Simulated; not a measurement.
# Fe2F4SrRh, PBE +U: a self-consistent calculation at fixed positions

Program: an electronic-structure code (development build), plane waves with its own PAW datasets. The cell is a stack of two films. It was generated, and needn't be a real material.

## Input

Lengths are in Å, energies in eV and positions fractional. Keys for the starting density, mixing and convergence are left out.

```yaml
crystal:
  lattice:
    - [4.153944, -0.056894, -0.029535]
    - [-0.047426, 3.416051, 0.055605]
    - [-0.060387, 0.136386, 8.524731]
  atoms:
    - { symbol: Fe, position: [0.530691, 0.663088, 0.532274] }
    - { symbol: Fe, position: [0.018343, 0.163624, 0.236785] }
    - { symbol: F, position: [0.821059, 0.675727, 0.115335] }
    - { symbol: F, position: [0.326646, 0.161397, 0.052934] }
    - { symbol: F, position: [0.220851, 0.662423, 0.354592] }
    - { symbol: F, position: [0.73193, 0.174127, 0.413044] }
    - { symbol: Sr, position: [0.860083, 0.760451, 0.895137] }
    - { symbol: Rh, position: [0.366948, 0.252037, 0.699183] }
kpoints:
  mp_grid: { grid: [4, 5, 2], shift: [0.0, 0.5, 0.5] }
magnetization:
  spin_polarized: true
scf:
  occupations: { method: fermi_dirac }
hamiltonian:
  pseudopotentials: { kind: paw }
  xc: pbe
  hubbard:
    projectors: all-electron-ortho-atomic
    sites: [{ species: Fe, l: d, u_eff: 2.52 }]
basis:
  ecutwfc: 420
```

## Result

- Free energy: -22138.9160 eV per cell, -2767.3645 eV per atom (its zero depends on the PAW datasets)
- Energy extrapolated to zero smearing: -22138.8981 eV per cell
- Valence electrons: 87
- k-points at the start of the run: 20
- Spin: collinear
- Total spin moment of the cell: about 0.7 μB

Electrons near each atom are the smooth valence density's integral over a sphere (radii in Å: Fe 1.40, F 0.96, Sr 1.40, Rh 1.40). The spheres may overlap, only waves up to 11 Å⁻¹ are summed, and the values aren't ionic charges. The spin moments are the program's own, from other spheres that don't overlap.

| Atom | Electrons | Spin moment, μB |
|---|---|---|
| Fe 1 | 15.77 | 3.29 |
| Fe 2 | 15.35 | -3.32 |
| F 3 | 6.83 | -0.04 |
| F 4 | 6.68 | -0.04 |
| F 5 | 6.74 | 0.00 |
| F 6 | 6.74 | -0.01 |
| Sr 7 | 8.46 | 0.00 |
| Rh 8 | 16.43 | 0.65 |

Long-wave Fourier components of the smooth valence density, as its integral over the cell times exp(-iG·r), in electrons:

| h k l | d, Å | Re | Im |
|---|---|---|---|
| 0 0 1 | 8.521 | -10.1 | -7.03 |
| 0 0 2 | 4.260 | -3.17 | -7.82 |
| 1 0 0 | 4.152 | -4.64 | -3.85 |
| 1 0 -1 | 3.753 | 13.5 | 23.6 |
| 1 0 1 | 3.713 | 22.1 | -20.3 |
| 0 1 0 | 3.414 | 0.21 | -6.47 |
| 0 1 1 | 3.204 | 5.93 | -7.92 |
| 0 1 -1 | 3.135 | 8.49 | 3.03 |
| 1 0 -2 | 2.994 | -11.6 | 1.56 |
| 1 0 2 | 2.954 | -21.9 | 20.2 |
| 0 0 3 | 2.840 | 0.25 | -1.30 |
| 0 1 2 | 2.707 | -12.6 | 21.8 |
| 1 -1 0 | 2.673 | 20.3 | 2.59 |
| 0 1 -2 | 2.623 | -0.77 | 17.8 |

This state isn't known to be the ground state.
